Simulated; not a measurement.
# Se2SbTl, PBE: a self-consistent calculation at fixed positions

Program: an electronic-structure code (development build), plane waves with its own PAW datasets. The cell is a slab in vacuum. It was generated, and needn't be a real material.

## Input

Lengths are in Å, energies in eV and positions fractional. Keys for the starting density, mixing and convergence are left out.

```yaml
crystal:
  lattice:
    - [7.168433, 0.0, 0.0]
    - [-2.415145, 7.253571, 0.0]
    - [0.0, 0.0, 17.23576055]
  atoms:
    - { symbol: Se, position: [0.974355, 0.757774, 0.50683929] }
    - { symbol: Se, position: [0.490203, 0.291476, 0.50171417] }
    - { symbol: Sb, position: [0.29402, 0.485462, 0.49350414] }
    - { symbol: Tl, position: [0.743277, 0.987879, 0.49316072] }
kpoints:
  mp_grid: { grid: [3, 3, 1], shift: [0.5, 0.0, 0.0] }
magnetization:
  spin_polarized: false
scf:
  occupations: { method: fermi_dirac }
  lower_state_search: "off"
hamiltonian:
  pseudopotentials: { kind: paw }
  xc: pbe
efield:
  axis: 3
  dipole_correction: true
  amplitude: -0.288
basis:
  ecutwfc: 420
```

## Result

- Free energy: -28864.1962 eV per cell, -7216.0491 eV per atom (its zero depends on the PAW datasets)
- Energy extrapolated to zero smearing: -28864.0906 eV per cell
- Valence electrons: 60
- k-points at the start of the run: 5
- Spin: not polarised

Electrons near each atom are the smooth valence density's integral over a sphere (radii in Å: Se 1.40, Sb 1.40, Tl 1.40). The spheres may overlap, only waves up to 11 Å⁻¹ are summed, and the values aren't ionic charges.

| Atom | Electrons |
|---|---|
| Se 1 | 14.73 |
| Se 2 | 14.90 |
| Sb 3 | 12.94 |
| Tl 4 | 11.14 |

Long-wave Fourier components of the smooth valence density, as its integral over the cell times exp(-iG·r), in electrons:

| h k l | d, Å | Re | Im |
|---|---|---|---|
| 0 0 1 | 17.236 | -58.9 | -0.20 |
| 0 0 2 | 8.618 | 55.8 | 0.38 |
| 0 1 0 | 7.254 | -5.04 | 0.35 |
| 1 0 0 | 6.801 | -3.99 | -0.01 |
| 0 1 1 | 6.686 | 4.48 | -0.27 |
| 0 1 -1 | 6.686 | 5.50 | -0.36 |
| 1 0 1 | 6.327 | 3.83 | 0.67 |
| 1 0 -1 | 6.327 | 4.08 | -0.60 |
| 1 -1 0 | 5.996 | 12.5 | -5.56 |
| 0 0 3 | 5.745 | -51.3 | -0.52 |
| 1 -1 1 | 5.663 | -10.6 | 5.57 |
| 1 -1 -1 | 5.663 | -14.0 | 5.55 |
| 0 1 2 | 5.550 | -3.87 | 0.12 |
| 0 1 -2 | 5.550 | -5.80 | 0.30 |

This state isn't known to be the ground state.
